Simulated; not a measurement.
# Pd4Th8, revPBE: a self-consistent calculation at fixed positions

Program: an electronic-structure code (development build), plane waves with its own PAW datasets. The cell is strained, with displaced atoms. It was generated, and needn't be a real material.

## Input

Lengths are in Å, energies in eV and positions fractional. Keys for the starting density, mixing and convergence are left out.

```yaml
crystal:
  lattice:
    - [-0.093658, 7.480933, 5.580433]
    - [3.811875, -3.870042, 2.892498]
    - [3.497524, 3.666037, -2.7561]
  atoms:
    - { symbol: Pd, position: [0.119649, 0.104696, 0.862045] }
    - { symbol: Pd, position: [0.636771, 0.612682, 0.354045] }
    - { symbol: Pd, position: [0.377953, 0.356919, 0.623685] }
    - { symbol: Pd, position: [0.887723, 0.866738, 0.121464] }
    - { symbol: Th, position: [0.318701, 0.822027, 0.489974] }
    - { symbol: Th, position: [0.834715, 0.31887, 0.954233] }
    - { symbol: Th, position: [0.095549, 0.267529, 0.438698] }
    - { symbol: Th, position: [0.572905, 0.742545, 0.928847] }
    - { symbol: Th, position: [0.161357, 0.645856, 0.036854] }
    - { symbol: Th, position: [0.659368, 0.149816, 0.49425] }
    - { symbol: Th, position: [0.42138, 0.231783, 0.089766] }
    - { symbol: Th, position: [0.922664, 0.733414, 0.58321] }
kpoints:
  mp_grid: { grid: [2, 3, 3], shift: [0.5, 0.0, 0.5] }
magnetization:
  spin_polarized: false
scf:
  occupations: { method: fermi_dirac, width: 0.0195 }
  lower_state_search: "off"
hamiltonian:
  pseudopotentials: { kind: paw }
  xc: revpbe
basis:
  ecutwfc: 420
```

## Result

- Free energy: -133891.1922 eV per cell, -11157.5993 eV per atom (its zero depends on the PAW datasets)
- Energy extrapolated to zero smearing: -133891.1825 eV per cell
- Valence electrons: 168
- k-points at the start of the run: 9
- Spin: not polarised

Electrons near each atom are the smooth valence density's integral over a sphere (radii in Å: Pd 1.40, Th 1.40). The spheres may overlap, only waves up to 11 Å⁻¹ are summed, and the values aren't ionic charges.

| Atom | Electrons |
|---|---|
| Pd 1 | 17.47 |
| Pd 2 | 17.41 |
| Pd 3 | 17.46 |
| Pd 4 | 17.41 |
| Th 5 | 8.69 |
| Th 6 | 8.66 |
| Th 7 | 8.68 |
| Th 8 | 8.62 |
| Th 9 | 8.68 |
| Th 10 | 8.62 |
| Th 11 | 8.65 |
| Th 12 | 8.66 |

Long-wave Fourier components of the smooth valence density, as the integral over the cell of the density times exp(-iG·r), in electrons:

| h k l | d, Å | Re | Im |
|---|---|---|---|
| 1 0 0 | 8.952 | 2.15 | -1.44 |
| 0 1 0 | 5.858 | -0.06 | -0.14 |
| 0 0 1 | 5.505 | -0.19 | -0.58 |
| 1 -1 0 | 5.379 | 42.9 | -6.81 |
| 1 0 1 | 5.093 | 41.6 | 5.31 |
| 1 -1 1 | 4.580 | -0.07 | 1.67 |
| 1 1 0 | 4.532 | -0.43 | 1.90 |
| 0 1 -1 | 4.510 | -5.04 | 0.32 |
| 2 0 0 | 4.476 | 2.33 | -1.67 |
| 1 0 -1 | 4.369 | -0.14 | -0.44 |
| 2 -1 0 | 3.925 | 1.80 | 0.83 |
| 2 0 1 | 3.805 | 2.16 | 2.83 |
| 2 -1 1 | 3.750 | 35.8 | -4.30 |
| 0 1 1 | 3.649 | 35.9 | 7.14 |

This state isn't known to be the ground state.
